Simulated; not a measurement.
# Hf, r2SCAN: a self-consistent calculation at fixed positions

Program: an electronic-structure code (development build), plane waves with its own PAW datasets. The system is an isolated atom, molecule or cluster in a periodic box.

## Input

Lengths are in Å, energies in eV and positions fractional. Keys for the starting density, mixing and convergence are left out.

```yaml
crystal:
  lattice:
    - [10.777874, 0.0, 0.0]
    - [0.0, 10.777874, 0.0]
    - [0.0, 0.0, 10.777874]
  atoms:
    - { symbol: Hf, position: [0.5, 0.5, 0.5], spin: 2.0 }
kpoints:
  mp_grid: { grid: [1, 1, 1], shift: [0.0, 0.0, 0.0] }
magnetization:
  spin_polarized: true
scf:
  occupations: { method: fermi_dirac }
hamiltonian:
  pseudopotentials: { kind: paw }
  xc: r2scan
basis:
  ecutwfc: 500
```

## Result

- Free energy: -15726.7056 eV per cell, -15726.7056 eV per atom (its zero depends on the PAW datasets)
- Energy extrapolated to zero smearing: -15726.7038 eV per cell
- Valence electrons: 26
- k-points at the start of the run: 1
- Spin: collinear
- Total spin moment of the cell: about 2.0 μB

Electrons near each atom are the smooth valence density's integral over a sphere (radii in Å: Hf 1.40). The spheres may overlap, only waves up to 11 Å⁻¹ are summed, and the values aren't ionic charges. The spin moments are the program's own, from other spheres that don't overlap.

| Atom | Electrons | Spin moment, μB |
|---|---|---|
| Hf 1 | 23.69 | 2.00 |

Long-wave Fourier components of the smooth valence density, as its integral over the cell times exp(-iG·r), in electrons:

| h k l | d, Å | Re | Im |
|---|---|---|---|
| 0 0 1 | 10.778 | -24.9 | 0.00 |
| 0 1 0 | 10.778 | -24.9 | 0.00 |
| 1 0 0 | 10.778 | -24.9 | 0.00 |
| 0 1 1 | 7.621 | 24.0 | 0.00 |
| 0 1 -1 | 7.621 | 24.0 | 0.00 |
| 1 0 1 | 7.621 | 24.0 | 0.00 |
| 1 0 -1 | 7.621 | 24.0 | 0.00 |
| 1 1 0 | 7.621 | 24.0 | 0.00 |
| 1 -1 0 | 7.621 | 24.0 | 0.00 |
| 1 1 1 | 6.223 | -23.1 | 0.00 |
| 1 1 -1 | 6.223 | -23.1 | 0.00 |
| 1 -1 1 | 6.223 | -23.1 | 0.00 |
| 1 -1 -1 | 6.223 | -23.1 | 0.00 |
| 0 0 2 | 5.389 | 22.4 | 0.00 |

This state isn't known to be the ground state.
